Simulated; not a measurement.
# ErSnLi2S4, r2SCAN: a self-consistent calculation at fixed positions

Program: an electronic-structure code (development build), plane waves with its own PAW datasets. The cell is a known structure type with other elements put in, at an estimated volume. It was generated, and needn't be a real material.

## Input

Lengths are in Å, energies in eV and positions fractional. Keys for the starting density, mixing and convergence are left out.

```yaml
crystal:
  lattice:
    - [4.45063298, 4.5172821, 0.0]
    - [4.45063298, -4.5172821, 0.0]
    - [4.45744183, 0.0, -4.48397645]
  atoms:
    - { symbol: Er, position: [0.0054, 0.9946, 0.5], spin: 3.0 }
    - { symbol: Sn, position: [0.25505, 0.74495, 0.0] }
    - { symbol: Li, position: [0.7966, 0.2034, 0.0] }
    - { symbol: Li, position: [0.5373, 0.4627, 0.5] }
    - { symbol: S, position: [0.6156, 0.8502, 0.9741] }
    - { symbol: S, position: [0.1498, 0.3844, 0.0259] }
    - { symbol: S, position: [0.3335, 0.0803, 0.5618] }
    - { symbol: S, position: [0.9197, 0.6665, 0.4382] }
kpoints:
  mp_grid: { grid: [4, 4, 4], shift: [0.0, 0.0, 0.5] }
magnetization:
  spin_polarized: true
scf:
  occupations: { method: methfessel_paxton, width: 0.0209 }
hamiltonian:
  pseudopotentials: { kind: paw }
  xc: r2scan
basis:
  ecutwfc: 500
```

## Result

- Free energy: -22179.4800 eV per cell, -2772.4350 eV per atom (its zero depends on the PAW datasets)
- Energy extrapolated to zero smearing: -22179.4800 eV per cell
- Valence electrons: 66
- k-points at the start of the run: 20
- Spin: collinear
- Total spin moment of the cell: about 2.2 μB

Electrons near each atom are the smooth valence density's integral over a sphere (radii in Å: Er 1.40, Sn 1.40, Li 1.40, S 1.32). The spheres may overlap, only waves up to 11 Å⁻¹ are summed, and the values aren't ionic charges. The spin moments are the program's own, from other spheres that don't overlap.

| Atom | Electrons | Spin moment, μB |
|---|---|---|
| Er 1 | 20.35 | 2.66 |
| Sn 2 | 12.75 | -0.06 |
| Li 3 | 2.38 | -0.01 |
| Li 4 | 2.55 | 0.00 |
| S 5 | 5.59 | -0.03 |
| S 6 | 5.59 | -0.03 |
| S 7 | 5.59 | -0.03 |
| S 8 | 5.59 | -0.03 |

Long-wave Fourier components of the smooth valence density, as its integral over the cell times exp(-iG·r), in electrons:

| h k l | d, Å | Re | Im |
|---|---|---|---|
| 0 1 1 | 5.180 | -17.0 | 11.3 |
| 1 0 1 | 5.180 | -17.0 | -11.3 |
| 0 1 0 | 5.175 | 17.6 | 11.5 |
| 1 0 0 | 5.175 | 17.6 | -11.5 |
| 1 -1 0 | 4.517 | 8.05 | -0.36 |
| 0 0 1 | 4.484 | -6.70 | 0.00 |
| 1 1 1 | 4.451 | -6.74 | 0.00 |
| 1 -1 1 | 3.182 | -26.0 | 14.8 |
| 1 -1 -1 | 3.182 | -26.0 | 14.8 |
| 0 2 1 | 3.170 | -27.3 | 7.95 |
| 2 0 1 | 3.170 | -27.3 | -7.95 |
| 1 1 2 | 3.161 | 16.3 | 0.00 |
| 1 1 0 | 3.156 | 16.3 | 0.00 |
| 1 -2 -1 | 2.719 | -12.5 | 5.19 |

This state isn't known to be the ground state. An open f shell has many self-consistent states, and a run often ends in a higher one.
